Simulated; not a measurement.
# Bi4In4, PBE: a self-consistent calculation at fixed positions

Program: an electronic-structure code (development build), plane waves with its own PAW datasets. The cell is strained, with displaced atoms. It was generated, and needn't be a real material.

## Input

Lengths are in Å, energies in eV and positions fractional. Keys for the starting density, mixing and convergence are left out.

```yaml
crystal:
  lattice:
    - [4.892783, -0.033188, -0.01427]
    - [-0.046791, 4.896603, 4.703067]
    - [0.019586, -4.860974, 4.665691]
  atoms:
    - { symbol: Bi, position: [0.992953, 0.938246, 0.461749] }
    - { symbol: Bi, position: [0.02702, 0.434537, 0.92752] }
    - { symbol: Bi, position: [0.50252, 0.316878, 0.328151] }
    - { symbol: Bi, position: [0.504362, 0.822898, 0.807358] }
    - { symbol: In, position: [0.938029, 0.008648, 0.997696] }
    - { symbol: In, position: [0.919598, 0.498619, 0.520828] }
    - { symbol: In, position: [0.459185, 0.709778, 0.237933] }
    - { symbol: In, position: [0.472464, 0.272336, 0.730946] }
kpoints:
  mp_grid: { grid: [4, 3, 3], shift: [0.5, 0.0, 0.0] }
magnetization:
  spin_polarized: false
scf:
  occupations: { method: fermi_dirac }
  lower_state_search: "off"
hamiltonian:
  pseudopotentials: { kind: paw }
  xc: pbe
basis:
  ecutwfc: 420
```

## Result

- Free energy: -71975.9001 eV per cell, -8996.9875 eV per atom (its zero depends on the PAW datasets)
- Energy extrapolated to zero smearing: -71975.8612 eV per cell
- Valence electrons: 112
- k-points at the start of the run: 18
- Spin: not polarised

Electrons near each atom are the smooth valence density's integral over a sphere (radii in Å: Bi 1.40, In 1.40). The spheres may overlap, only waves up to 11 Å⁻¹ are summed, and the values aren't ionic charges.

| Atom | Electrons |
|---|---|
| Bi 1 | 12.81 |
| Bi 2 | 12.94 |
| Bi 3 | 13.01 |
| Bi 4 | 12.89 |
| In 5 | 11.46 |
| In 6 | 11.56 |
| In 7 | 11.45 |
| In 8 | 11.56 |

Long-wave Fourier components of the smooth valence density, as its integral over the cell times exp(-iG·r), in electrons:

| h k l | d, Å | Re | Im |
|---|---|---|---|
| 0 1 0 | 6.783 | -3.91 | -1.46 |
| 0 0 1 | 6.732 | -2.88 | 4.90 |
| 1 0 0 | 4.892 | -1.72 | 3.55 |
| 0 1 -1 | 4.878 | 0.45 | 0.07 |
| 0 1 1 | 4.684 | 8.85 | 3.29 |
| 1 -1 0 | 3.994 | 3.84 | 2.04 |
| 1 0 1 | 3.968 | 0.67 | -0.35 |
| 1 0 -1 | 3.948 | 1.94 | -5.34 |
| 1 1 0 | 3.943 | 3.75 | 1.70 |
| 1 -1 1 | 3.478 | -4.65 | 13.3 |
| 1 1 -1 | 3.431 | -4.95 | 11.3 |
| 1 -1 -1 | 3.393 | -2.24 | 33.2 |
| 0 2 0 | 3.392 | 2.35 | 24.0 |
| 1 1 1 | 3.374 | -2.20 | -24.9 |

This state isn't known to be the ground state.
